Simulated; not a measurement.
# Zr2, LDA: a self-consistent calculation at fixed positions

Program: an electronic-structure code (development build), plane waves with its own PAW datasets. The system is an isolated atom, molecule or cluster in a periodic box.

## Input

Lengths are in Å, energies in eV and positions fractional. Keys for the starting density, mixing and convergence are left out.

```yaml
crystal:
  lattice:
    - [13.906773, 0.0, 0.0]
    - [0.0, 13.906773, 0.0]
    - [0.0, 0.0, 13.906773]
  atoms:
    - { symbol: Zr, position: [0.5, 0.5, 0.373875354], spin: 2.0 }
    - { symbol: Zr, position: [0.5, 0.5, 0.626124646] }
kpoints:
  mp_grid: { grid: [1, 1, 1], shift: [0.0, 0.0, 0.0] }
magnetization:
  spin_polarized: true
scf:
  occupations: { method: fermi_dirac, width: 0.0697 }
hamiltonian:
  pseudopotentials: { kind: paw }
  xc: lda
basis:
  ecutwfc: 420
```

## Result

- Free energy: -8142.5847 eV per cell, -4071.2924 eV per atom (its zero depends on the PAW datasets)
- Energy extrapolated to zero smearing: -8142.5162 eV per cell
- Valence electrons: 24
- k-points at the start of the run: 1
- Spin: collinear
- Total spin moment of the cell: about 6.0 μB

Electrons near each atom are the smooth valence density's integral over a sphere (radii in Å: Zr 1.40). The spheres may overlap, only waves up to 11 Å⁻¹ are summed, and the values aren't ionic charges. The spin moments are the program's own, from other spheres that don't overlap.

| Atom | Electrons | Spin moment, μB |
|---|---|---|
| Zr 1 | 9.82 | 2.01 |
| Zr 2 | 9.82 | 2.01 |

Long-wave Fourier components of the smooth valence density, as its integral over the cell times exp(-iG·r), in electrons:

| h k l | d, Å | Re | Im |
|---|---|---|---|
| 0 0 1 | 13.907 | -16.3 | 0.00 |
| 0 1 0 | 13.907 | -23.0 | 0.00 |
| 1 0 0 | 13.907 | -23.0 | 0.00 |
| 0 1 1 | 9.834 | 15.6 | 0.00 |
| 0 1 -1 | 9.834 | 15.6 | 0.00 |
| 1 0 1 | 9.834 | 15.6 | 0.00 |
| 1 0 -1 | 9.834 | 15.6 | 0.00 |
| 1 1 0 | 9.834 | 22.0 | 0.00 |
| 1 -1 0 | 9.834 | 22.0 | 0.00 |
| 1 1 1 | 8.029 | -15.0 | 0.00 |
| 1 1 -1 | 8.029 | -15.0 | 0.00 |
| 1 -1 1 | 8.029 | -15.0 | 0.00 |
| 1 -1 -1 | 8.029 | -15.0 | 0.00 |
| 0 0 2 | 6.953 | 0.12 | 0.00 |

This state isn't known to be the ground state.
